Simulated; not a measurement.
# Hg4, HSE06 with spin-orbit coupling: a self-consistent calculation at fixed positions

Program: an electronic-structure code (development build), plane waves with its own PAW datasets. The cell is strained, with displaced atoms. It was generated, and needn't be a real material.

## Input

Lengths are in Å, energies in eV and positions fractional. Keys for the starting density, mixing and convergence are left out.

```yaml
crystal:
  lattice:
    - [1.759061, 3.022657, -0.005923]
    - [-3.503627, 1.997922, 4.483861]
    - [1.753533, -1.013174, 4.491564]
  atoms:
    - { symbol: Hg, position: [0.978, 0.996269, 0.022463] }
    - { symbol: Hg, position: [0.049244, 0.512394, 0.988207] }
    - { symbol: Hg, position: [0.476048, 0.957944, 0.49546] }
    - { symbol: Hg, position: [0.431369, 0.526835, 0.484519] }
kpoints:
  mp_grid: { grid: [3, 2, 2], shift: [0, 0, 0] }
magnetization:
  noncollinear: true
  spin_orbit: true
scf:
  occupations: { method: fermi_dirac }
hamiltonian:
  pseudopotentials: { kind: paw_fr }
  xc: hse06
basis:
  ecutwfc: 420
```

## Result

The hybrid ran on the mesh above. Its free energy and density were then corrected to a 5×3×4 mesh, by adding the change that a PBE run showed between the two meshes.

- Free energy: -55327.4091 eV per cell, -13831.8523 eV per atom (its zero depends on the PAW datasets)
- Valence electrons: 80
- k-points at the start of the run: 8
- Spin: spinor wavefunctions, with every site's spin moment under 0.01 μB

Electrons near each atom are the smooth valence density's integral over a sphere (radii in Å: Hg 1.40). The spheres may overlap, only waves up to 11 Å⁻¹ are summed, and the values aren't ionic charges.

| Atom | Electrons |
|---|---|
| Hg 1 | 18.57 |
| Hg 2 | 18.59 |
| Hg 3 | 18.63 |
| Hg 4 | 18.64 |

Long-wave Fourier components of the smooth valence density, as its integral over the cell times exp(-iG·r), in electrons:

| h k l | d, Å | Re | Im |
|---|---|---|---|
| 0 1 0 | 5.520 | -0.30 | 9.07 |
| 0 0 1 | 4.509 | -0.11 | -3.07 |
| 0 1 1 | 4.489 | 0.53 | -7.56 |
| 1 0 0 | 3.497 | 0.65 | -10.3 |
| 1 -1 0 | 2.964 | -1.84 | 12.7 |
| 0 1 -1 | 2.957 | -0.12 | -2.23 |
| 1 1 0 | 2.944 | 1.38 | 4.86 |
| 0 2 1 | 2.940 | 2.13 | -5.73 |
| 1 0 1 | 2.767 | 44.4 | 5.19 |
| 1 -1 -1 | 2.763 | 1.48 | -0.82 |
| 0 2 0 | 2.760 | 44.0 | 0.76 |
| 1 0 -1 | 2.760 | 44.4 | 4.07 |
| 1 1 1 | 2.754 | 0.18 | 4.71 |
| 0 1 2 | 2.463 | -0.84 | -0.36 |

This state isn't known to be the ground state.
